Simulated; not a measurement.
# Sn4S4, a composed functional: a self-consistent calculation at fixed positions

Program: an electronic-structure code (development build), plane waves with its own PAW datasets. The cell matches entry 1011253 of the Crystallography Open Database, at 0.974 times its volume per atom.

## Input

Lengths are in Å, energies in eV and positions fractional. Keys for the starting density, mixing and convergence are left out.

```yaml
crystal:
  lattice:
    - [3.94472402, 0.0, 0.0]
    - [0.0, 4.29162186, 0.0]
    - [0.0, 0.0, 11.08090817]
  atoms:
    - { symbol: Sn, position: [0.25, 0.115, 0.118] }
    - { symbol: Sn, position: [0.25, 0.385, 0.618] }
    - { symbol: Sn, position: [0.75, 0.885, 0.882] }
    - { symbol: Sn, position: [0.75, 0.615, 0.382] }
    - { symbol: S, position: [0.75, 0.522, 0.15] }
    - { symbol: S, position: [0.75, 0.978, 0.65] }
    - { symbol: S, position: [0.25, 0.478, 0.85] }
    - { symbol: S, position: [0.25, 0.022, 0.35] }
kpoints:
  mp_grid: { grid: [5, 4, 2], shift: [0.5, 0.5, 0.5] }
magnetization:
  spin_polarized: false
scf:
  occupations: { method: cold, width: 0.0377 }
  lower_state_search: "off"
hamiltonian:
  pseudopotentials: { kind: paw }
  xc: { exchange: r2scan, correlation: pbe }
basis:
  ecutwfc: 500
```

## Result

- Free energy: -27780.5209 eV per cell, -3472.5651 eV per atom (its zero depends on the PAW datasets)
- Energy extrapolated to zero smearing: -27780.5209 eV per cell
- Valence electrons: 80
- k-points at the start of the run: 6
- Spin: not polarised

Electrons near each atom are the smooth valence density's integral over a sphere (radii in Å: Sn 1.40, S 1.32). The spheres may overlap, only waves up to 11 Å⁻¹ are summed, and the values aren't ionic charges.

| Atom | Electrons |
|---|---|
| Sn 1 | 12.07 |
| Sn 2 | 12.07 |
| Sn 3 | 12.07 |
| Sn 4 | 12.07 |
| S 5 | 5.37 |
| S 6 | 5.37 |
| S 7 | 5.37 |
| S 8 | 5.37 |

Long-wave Fourier components of the smooth valence density, as its integral over the cell times exp(-iG·r), in electrons:

| h k l | d, Å | Re | Im |
|---|---|---|---|
| 0 0 2 | 5.540 | -1.65 | 0.00 |
| 0 1 1 | 4.002 | 13.2 | 0.00 |
| 0 1 -1 | 4.002 | 13.2 | 0.00 |
| 0 1 2 | 3.393 | -21.7 | 0.00 |
| 0 1 -2 | 3.393 | 21.7 | 0.00 |
| 1 0 2 | 3.213 | -22.8 | 0.00 |
| 1 0 -2 | 3.213 | 22.8 | 0.00 |
| 1 1 0 | 2.904 | -22.1 | 0.00 |
| 1 -1 0 | 2.904 | 22.1 | 0.00 |
| 1 1 1 | 2.809 | -23.1 | 0.00 |
| 1 1 -1 | 2.809 | 23.1 | 0.00 |
| 1 -1 1 | 2.809 | -23.1 | 0.00 |
| 1 -1 -1 | 2.809 | 23.1 | 0.00 |
| 0 1 3 | 2.800 | -4.85 | 0.00 |

This state isn't known to be the ground state.
